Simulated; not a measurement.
# Cu2F4, r2SCAN +U: a self-consistent calculation at fixed positions

Program: an electronic-structure code (development build), plane waves with its own PAW datasets. The cell is strained, with displaced atoms. It was generated, and needn't be a real material.

## Input

Lengths are in Å, energies in eV and positions fractional. Keys for the starting density, mixing and convergence are left out.

```yaml
crystal:
  lattice:
    - [4.545661, 0.07038, -0.037261]
    - [0.069613, 4.545601, 0.090505]
    - [-0.408664, 0.059824, 3.330632]
  atoms:
    - { symbol: Cu, position: [0.002875, 0.999923, 0.997353] }
    - { symbol: Cu, position: [0.51304, 0.491546, 0.488459] }
    - { symbol: F, position: [0.307175, 0.30108, 0.045996] }
    - { symbol: F, position: [0.204245, 0.811814, 0.455308] }
    - { symbol: F, position: [0.701275, 0.692872, 0.957355] }
    - { symbol: F, position: [0.798389, 0.207201, 0.54131] }
kpoints:
  mp_grid: { grid: [4, 4, 5], shift: [0.0, 0.5, 0.0] }
magnetization:
  spin_polarized: false
scf:
  occupations: { method: fermi_dirac }
  lower_state_search: "off"
hamiltonian:
  pseudopotentials: { kind: paw }
  xc: r2scan
  hubbard:
    projectors: all-electron-ortho-atomic
    sites: [{ species: Cu, l: d, u_eff: 6.44 }]
basis:
  ecutwfc: 500
```

## Result

- Free energy: -16496.7922 eV per cell, -2749.4654 eV per atom (its zero depends on the PAW datasets)
- Energy extrapolated to zero smearing: -16496.7447 eV per cell
- Valence electrons: 66
- k-points at the start of the run: 40
- Spin: not polarised

Electrons near each atom are the smooth valence density's integral over a sphere (radii in Å: Cu 1.40, F 0.96). The spheres may overlap, only waves up to 11 Å⁻¹ are summed, and the values aren't ionic charges.

| Atom | Electrons |
|---|---|
| Cu 1 | 18.90 |
| Cu 2 | 19.05 |
| F 3 | 6.71 |
| F 4 | 6.72 |
| F 5 | 6.71 |
| F 6 | 6.76 |

Eigenvalues of the Hubbard occupation matrices (for one spin):

- Cu 1 3d: 0.71 0.99 1.00 1.00 1.00
- Cu 2 3d: 0.69 0.99 1.00 1.00 1.00

Long-wave Fourier components of the smooth valence density, as its integral over the cell times exp(-iG·r), in electrons:

| h k l | d, Å | Re | Im |
|---|---|---|---|
| 0 1 0 | 4.541 | -0.12 | -1.18 |
| 1 0 0 | 4.505 | -0.39 | 1.12 |
| 0 0 1 | 3.325 | 0.05 | -1.07 |
| 1 1 0 | 3.257 | 32.2 | -1.39 |
| 1 -1 0 | 3.143 | 31.3 | -3.24 |
| 1 0 -1 | 2.860 | 27.2 | -2.64 |
| 0 1 1 | 2.736 | 21.0 | 1.95 |
| 0 1 -1 | 2.633 | 20.9 | -0.09 |
| 1 0 1 | 2.522 | 15.7 | 0.05 |
| 1 -1 -1 | 2.433 | 18.3 | 2.29 |
| 1 1 -1 | 2.407 | -17.6 | 1.54 |
| 0 2 0 | 2.271 | 10.9 | 1.93 |
| 1 1 1 | 2.254 | -13.9 | 0.03 |
| 2 0 0 | 2.253 | 10.3 | -1.99 |

This state isn't known to be the ground state.
